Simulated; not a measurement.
# Tb2Se2, r2SCAN: a self-consistent calculation at fixed positions

Program: an electronic-structure code (development build), plane waves with its own PAW datasets. The cell is strained, with displaced atoms. It was generated, and needn't be a real material.

## Input

Lengths are in Å, energies in eV and positions fractional. Keys for the starting density, mixing and convergence are left out.

```yaml
crystal:
  lattice:
    - [-2.87837, 5.683789, 2.745387]
    - [2.925982, -0.09159, 2.976178]
    - [2.799691, 2.785204, 0.034702]
  atoms:
    - { symbol: Tb, position: [0.002619, 0.024359, 0.029903] }
    - { symbol: Tb, position: [0.54864, 0.490799, 0.003129] }
    - { symbol: Se, position: [0.22271, 0.703691, 0.501961] }
    - { symbol: Se, position: [0.822944, 0.280142, 0.482185] }
kpoints:
  mp_grid: { grid: [3, 5, 6], shift: [0.5, 0.5, 0.0] }
magnetization:
  spin_polarized: false
scf:
  occupations: { method: fermi_dirac, width: 0.0309 }
  lower_state_search: standard
hamiltonian:
  pseudopotentials: { kind: paw }
  xc: r2scan
basis:
  ecutwfc: 500
```

## Result

- Free energy: -30865.9374 eV per cell, -7716.4843 eV per atom (its zero depends on the PAW datasets)
- Energy extrapolated to zero smearing: -30865.9237 eV per cell
- Valence electrons: 70
- k-points at the start of the run: 46
- Spin: not polarised

Electrons near each atom are the smooth valence density's integral over a sphere (radii in Å: Tb 1.40, Se 1.40). The spheres may overlap, only waves up to 11 Å⁻¹ are summed, and the values aren't ionic charges.

| Atom | Electrons |
|---|---|
| Tb 1 | 17.18 |
| Tb 2 | 16.80 |
| Se 3 | 15.29 |
| Se 4 | 15.45 |

Long-wave Fourier components of the smooth valence density, as its integral over the cell times exp(-iG·r), in electrons:

| h k l | d, Å | Re | Im |
|---|---|---|---|
| 1 0 0 | 6.512 | 9.78 | 3.45 |
| 0 1 0 | 3.571 | -5.84 | -3.00 |
| 0 1 1 | 3.444 | 3.55 | -4.43 |
| 1 -1 0 | 3.433 | 1.33 | 1.85 |
| 1 0 1 | 3.403 | -5.42 | 2.08 |
| 1 1 1 | 3.289 | 3.22 | -6.76 |
| 2 0 0 | 3.256 | 4.53 | -2.26 |
| 0 0 1 | 3.237 | 1.45 | -3.75 |
| 1 1 0 | 2.897 | 40.3 | -6.39 |
| 1 -1 -1 | 2.847 | 41.4 | -5.24 |
| 2 0 1 | 2.834 | 37.1 | -13.2 |
| 2 -1 0 | 2.688 | -5.09 | 10.4 |
| 2 1 1 | 2.602 | -13.2 | 4.44 |
| 1 0 -1 | 2.568 | -6.84 | 5.97 |

This state isn't known to be the ground state.
